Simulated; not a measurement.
# ZrIr, r2SCAN with spin-orbit coupling: a self-consistent calculation at fixed positions

Program: an electronic-structure code (development build), plane waves with its own PAW datasets. The cell is a known structure type with other elements put in, then strained and with its atoms displaced. It was generated, and needn't be a real material.

## Input

Lengths are in Å, energies in eV and positions fractional. Keys for the starting density, mixing and convergence are left out.

```yaml
crystal:
  lattice:
    - [3.307087, 0.034549, -0.016043]
    - [0.034549, 3.263255, -0.024179]
    - [-0.016043, -0.024179, 3.309959]
  atoms:
    - { symbol: Zr, position: [0.52098, 0.477294, 0.497367] }
    - { symbol: Ir, position: [0.979095, 0.965433, 0.051385], spin: 1, spin_axis: [-0.15628, 0.98525, 0.06976] }
kpoints:
  mp_grid: { grid: [5, 6, 5], shift: [0.0, 0.0, 0.5] }
magnetization:
  noncollinear: true
  spin_orbit: true
scf:
  occupations: { method: fermi_dirac }
hamiltonian:
  pseudopotentials: { kind: paw_fr }
  xc: r2scan
basis:
  ecutwfc: 500
```

## Result

- Free energy: -16115.4854 eV per cell, -8057.7427 eV per atom (its zero depends on the PAW datasets)
- Energy extrapolated to zero smearing: -16115.4560 eV per cell
- Valence electrons: 29
- k-points at the start of the run: 150
- Spin: spinor wavefunctions, with every site's spin moment under 0.01 μB

Electrons near each atom are the smooth valence density's integral over a sphere (radii in Å: Zr 1.40, Ir 1.40). The spheres may overlap, only waves up to 11 Å⁻¹ are summed, and the values aren't ionic charges.

| Atom | Electrons |
|---|---|
| Zr 1 | 10.15 |
| Ir 2 | 16.11 |

Long-wave Fourier components of the smooth valence density, as the integral over the cell of the density times exp(-iG·r), in electrons:

| h k l | d, Å | Re | Im |
|---|---|---|---|
| 0 0 1 | 3.310 | 3.78 | -3.63 |
| 1 0 0 | 3.306 | 4.37 | 2.34 |
| 0 1 0 | 3.263 | 4.15 | 1.42 |
| 1 0 -1 | 2.350 | 10.8 | 2.64 |
| 1 1 0 | 2.347 | 11.1 | 2.58 |
| 0 1 -1 | 2.341 | 10.4 | 4.30 |
| 1 0 1 | 2.328 | 11.3 | -1.86 |
| 0 1 1 | 2.307 | 11.1 | -0.12 |
| 1 -1 0 | 2.298 | 11.0 | -1.70 |
| 1 1 -1 | 1.930 | 1.14 | 3.26 |
| 1 1 1 | 1.899 | 2.21 | 0.05 |
| 1 -1 1 | 1.891 | 1.88 | -1.27 |
| 1 -1 -1 | 1.885 | 2.15 | 1.95 |
| 0 0 2 | 1.655 | 4.94 | -2.19 |

This state isn't known to be the ground state.
